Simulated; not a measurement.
# O, PBE: a self-consistent calculation at fixed positions

Program: an electronic-structure code (development build), plane waves with its own PAW datasets. The system is an isolated atom, molecule or cluster in a periodic box.

## Input

Lengths are in Å, energies in eV and positions fractional. Keys for the starting density, mixing and convergence are left out.

```yaml
crystal:
  lattice:
    - [8.260925, 0.0, 0.0]
    - [0.0, 11.536292, 0.0]
    - [0.0, 0.0, 8.456529]
  atoms:
    - { symbol: O, position: [0.357429, 0.378869, 0.026727] }
kpoints:
  mp_grid: { grid: [1, 1, 1], shift: [0.0, 0.0, 0.0] }
magnetization:
  spin_polarized: false
scf:
  occupations: { method: gaussian, width: 0.1342 }
  lower_state_search: "off"
hamiltonian:
  pseudopotentials: { kind: paw }
  xc: pbe
basis:
  ecutwfc: 420
```

## Result

- Free energy: -560.1643 eV per cell, -560.1643 eV per atom (its zero depends on the PAW datasets)
- Energy extrapolated to zero smearing: -560.0608 eV per cell
- Valence electrons: 6
- k-points at the start of the run: 1
- Spin: not polarised

Electrons near each atom are the smooth valence density's integral over a sphere (radii in Å: O 0.95). The spheres may overlap, only waves up to 11 Å⁻¹ are summed, and the values aren't ionic charges.

| Atom | Electrons |
|---|---|
| O 1 | 5.00 |

Long-wave Fourier components of the smooth valence density, as its integral over the cell times exp(-iG·r), in electrons:

| h k l | d, Å | Re | Im |
|---|---|---|---|
| 0 1 0 | 11.536 | -4.23 | -4.03 |
| 0 0 1 | 8.457 | 5.63 | -0.95 |
| 1 0 0 | 8.261 | -3.56 | -4.45 |
| 0 1 1 | 6.820 | -4.61 | -3.11 |
| 0 1 -1 | 6.820 | -3.33 | -4.45 |
| 1 1 0 | 6.716 | -0.48 | 5.53 |
| 1 -1 0 | 6.716 | 5.50 | 0.74 |
| 1 0 1 | 5.909 | -4.05 | -3.61 |
| 1 0 -1 | 5.909 | -2.64 | -4.75 |
| 0 2 0 | 5.768 | 0.26 | 5.40 |
| 1 1 1 | 5.259 | 0.43 | 5.27 |
| 1 1 -1 | 5.259 | -1.33 | 5.12 |
| 1 -1 1 | 5.259 | 5.29 | -0.18 |
| 1 -1 -1 | 5.259 | 5.05 | 1.58 |

This state isn't known to be the ground state.
